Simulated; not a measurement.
# FeV, HSE06: a self-consistent calculation at fixed positions

Program: an electronic-structure code (development build), plane waves with its own PAW datasets. The cell is a known structure type with other elements put in, then strained and with its atoms displaced. It was generated, and needn't be a real material.

## Input

Lengths are in Å, energies in eV and positions fractional. Keys for the starting density, mixing and convergence are left out.

```yaml
crystal:
  lattice:
    - [2.824973, 0.002683, -0.020991]
    - [0.002683, 2.890453, -0.025721]
    - [-0.020991, -0.025721, 2.844948]
  atoms:
    - { symbol: Fe, position: [0.474492, 0.547004, 0.53142] }
    - { symbol: V, position: [0.001751, 0.035441, 0.994607] }
kpoints:
  mp_grid: { grid: [4, 4, 4], shift: [0, 0, 0] }
magnetization:
  spin_polarized: false
scf:
  occupations: { method: fermi_dirac }
hamiltonian:
  pseudopotentials: { kind: paw }
  xc: hse06
basis:
  ecutwfc: 420
```

## Result

The hybrid ran on the mesh above. Its free energy and density were then corrected to a 6×6×6 mesh, by adding the change that a PBE run showed between the two meshes.

- Free energy: -7388.8155 eV per cell, -3694.4078 eV per atom (its zero depends on the PAW datasets)
- Valence electrons: 29
- k-points at the start of the run: 36
- Spin: not polarised

Electrons near each atom are the smooth valence density's integral over a sphere (radii in Å: Fe 1.40, V 1.40). The spheres may overlap, only waves up to 11 Å⁻¹ are summed, and the values aren't ionic charges.

| Atom | Electrons |
|---|---|
| Fe 1 | 16.30 |
| V 2 | 12.67 |

Long-wave Fourier components of the smooth valence density, as the integral over the cell of the density times exp(-iG·r), in electrons:

| h k l | d, Å | Re | Im |
|---|---|---|---|
| 0 1 0 | 2.890 | -2.86 | 1.49 |
| 0 0 1 | 2.844 | -2.92 | 2.47 |
| 1 0 0 | 2.825 | -2.99 | -1.86 |
| 0 1 -1 | 2.046 | 14.0 | -2.29 |
| 1 1 0 | 2.022 | 13.8 | -2.44 |
| 1 0 -1 | 2.019 | 13.5 | 2.68 |
| 1 -1 0 | 2.018 | 13.0 | 4.88 |
| 0 1 1 | 2.009 | 12.9 | -5.00 |
| 1 0 1 | 1.990 | 13.8 | -0.18 |
| 1 1 -1 | 1.666 | -2.56 | -1.57 |
| 1 -1 1 | 1.648 | -2.30 | -0.66 |
| 1 -1 -1 | 1.645 | -1.08 | -3.28 |
| 1 1 1 | 1.630 | -2.09 | 1.31 |
| 0 2 0 | 1.445 | 7.73 | -4.58 |

This state isn't known to be the ground state. Spin polarisation was switched off, and a magnetic state may lie much lower.
